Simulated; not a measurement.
# S2CuSc, ωPBEh: a self-consistent calculation at fixed positions

Program: an electronic-structure code (development build), plane waves with its own PAW datasets. The cell is strained, with displaced atoms. It was generated, and needn't be a real material.

## Input

Lengths are in Å, energies in eV and positions fractional. Keys for the starting density, mixing and convergence are left out.

```yaml
crystal:
  lattice:
    - [1.870668, 3.323222, 0.031522]
    - [-1.92548, 3.354868, 0.00426]
    - [0.04453, 0.033745, 6.124981]
  atoms:
    - { symbol: S, position: [0.360202, 0.317272, 0.777306] }
    - { symbol: S, position: [0.653342, 0.674056, 0.249974] }
    - { symbol: Cu, position: [0.335567, 0.344974, 0.405938], spin: 1.0 }
    - { symbol: Sc, position: [0.000759, 0.998259, 0.001811] }
kpoints:
  mp_grid: { grid: [3, 3, 2], shift: [0, 0, 0] }
magnetization:
  spin_polarized: true
scf:
  occupations: { method: fermi_dirac, width: 0.0273 }
hamiltonian:
  pseudopotentials: { kind: paw }
  xc: wpbeh
basis:
  ecutwfc: 420
```

## Result

The hybrid ran on the mesh above. Its free energy and density were then corrected to a 6×5×3 mesh, by adding the change that a PBE run showed between the two meshes.

- Free energy: -10573.5867 eV per cell, -2643.3967 eV per atom (its zero depends on the PAW datasets)
- Valence electrons: 42
- k-points at the start of the run: 10
- Spin: collinear, with every site's spin moment under 0.01 μB

Electrons near each atom are the smooth valence density's integral over a sphere (radii in Å: S 1.32, Cu 1.40, Sc 1.40). The spheres may overlap, only waves up to 11 Å⁻¹ are summed, and the values aren't ionic charges.

| Atom | Electrons |
|---|---|
| S 1 | 5.45 |
| S 2 | 5.49 |
| Cu 3 | 18.62 |
| Sc 4 | 9.39 |

Long-wave Fourier components of the smooth valence density, as the integral over the cell of the density times exp(-iG·r), in electrons:

| h k l | d, Å | Re | Im |
|---|---|---|---|
| 0 0 1 | 6.124 | -4.61 | -9.92 |
| 1 1 0 | 3.338 | -2.57 | 13.9 |
| 0 1 0 | 3.324 | -4.58 | -12.6 |
| 1 0 0 | 3.276 | -4.85 | -12.9 |
| 0 0 2 | 3.062 | 6.61 | 14.4 |
| 1 1 1 | 2.945 | 13.7 | -7.03 |
| 0 1 -1 | 2.930 | 14.7 | 4.98 |
| 1 1 -1 | 2.918 | 8.08 | -13.8 |
| 0 1 1 | 2.912 | 10.4 | 14.2 |
| 1 0 1 | 2.911 | 8.90 | 13.8 |
| 1 0 -1 | 2.868 | 14.8 | 5.97 |
| 1 1 2 | 2.269 | -7.17 | -0.81 |
| 0 1 -2 | 2.260 | -6.96 | 2.88 |
| 1 0 2 | 2.257 | 14.2 | -10.6 |

This state isn't known to be the ground state.
